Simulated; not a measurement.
# VTe2, HSE06: a self-consistent calculation at fixed positions

Program: an electronic-structure code (development build), plane waves with its own PAW datasets. The cell is a known structure type with other elements put in, at an estimated volume. It was generated, and needn't be a real material.

## Input

Lengths are in Å, energies in eV and positions fractional. Keys for the starting density, mixing and convergence are left out.

```yaml
crystal:
  lattice:
    - [3.736524, 0.0, 0.0]
    - [-1.868262, 3.235927, 0.0]
    - [0.0, 0.0, 6.428364]
  atoms:
    - { symbol: V, position: [0.0, 0.0, 0.0], spin: 2.0 }
    - { symbol: Te, position: [0.6667, 0.3333, 0.2628] }
    - { symbol: Te, position: [0.3333, 0.6667, 0.7372] }
kpoints:
  mp_grid: { grid: [6, 6, 3], shift: [0, 0, 0] }
magnetization:
  spin_polarized: true
scf:
  occupations: { method: gaussian, width: 0.0239 }
hamiltonian:
  pseudopotentials: { kind: paw }
  xc: hse06
basis:
  ecutwfc: 420
```

## Result

- Free energy: -16881.1654 eV per cell, -5627.0551 eV per atom (its zero depends on the PAW datasets)
- Energy extrapolated to zero smearing: -16881.1652 eV per cell
- Valence electrons: 45
- k-points at the start of the run: 34
- Spin: collinear
- Total spin moment of the cell: about 1.6 μB

Electrons near each atom are the smooth valence density's integral over a sphere (radii in Å: V 1.40, Te 1.40). The spheres may overlap, only waves up to 11 Å⁻¹ are summed, and the values aren't ionic charges. The spin moments are the program's own, from other spheres that don't overlap.

| Atom | Electrons | Spin moment, μB |
|---|---|---|
| V 1 | 12.02 | 1.86 |
| Te 2 | 14.13 | -0.15 |
| Te 3 | 14.13 | -0.15 |

Long-wave Fourier components of the smooth valence density, as its integral over the cell times exp(-iG·r), in electrons:

| h k l | d, Å | Re | Im |
|---|---|---|---|
| 0 0 1 | 6.428 | 9.31 | 0.00 |
| 0 1 0 | 3.236 | -1.27 | 0.00 |
| 1 0 0 | 3.236 | -1.27 | 0.00 |
| 1 -1 0 | 3.236 | -1.28 | 0.00 |
| 0 0 2 | 3.214 | -10.9 | 0.00 |
| 0 1 1 | 2.890 | -6.90 | 0.00 |
| 0 1 -1 | 2.890 | 24.4 | 0.00 |
| 1 0 1 | 2.890 | 24.4 | 0.00 |
| 1 0 -1 | 2.890 | -6.90 | 0.00 |
| 1 -1 1 | 2.890 | -6.90 | 0.00 |
| 1 -1 -1 | 2.890 | 24.4 | 0.00 |
| 0 1 2 | 2.280 | 15.5 | 0.00 |
| 0 1 -2 | 2.280 | 11.5 | 0.00 |
| 1 0 2 | 2.280 | 11.5 | 0.00 |

This state isn't known to be the ground state.
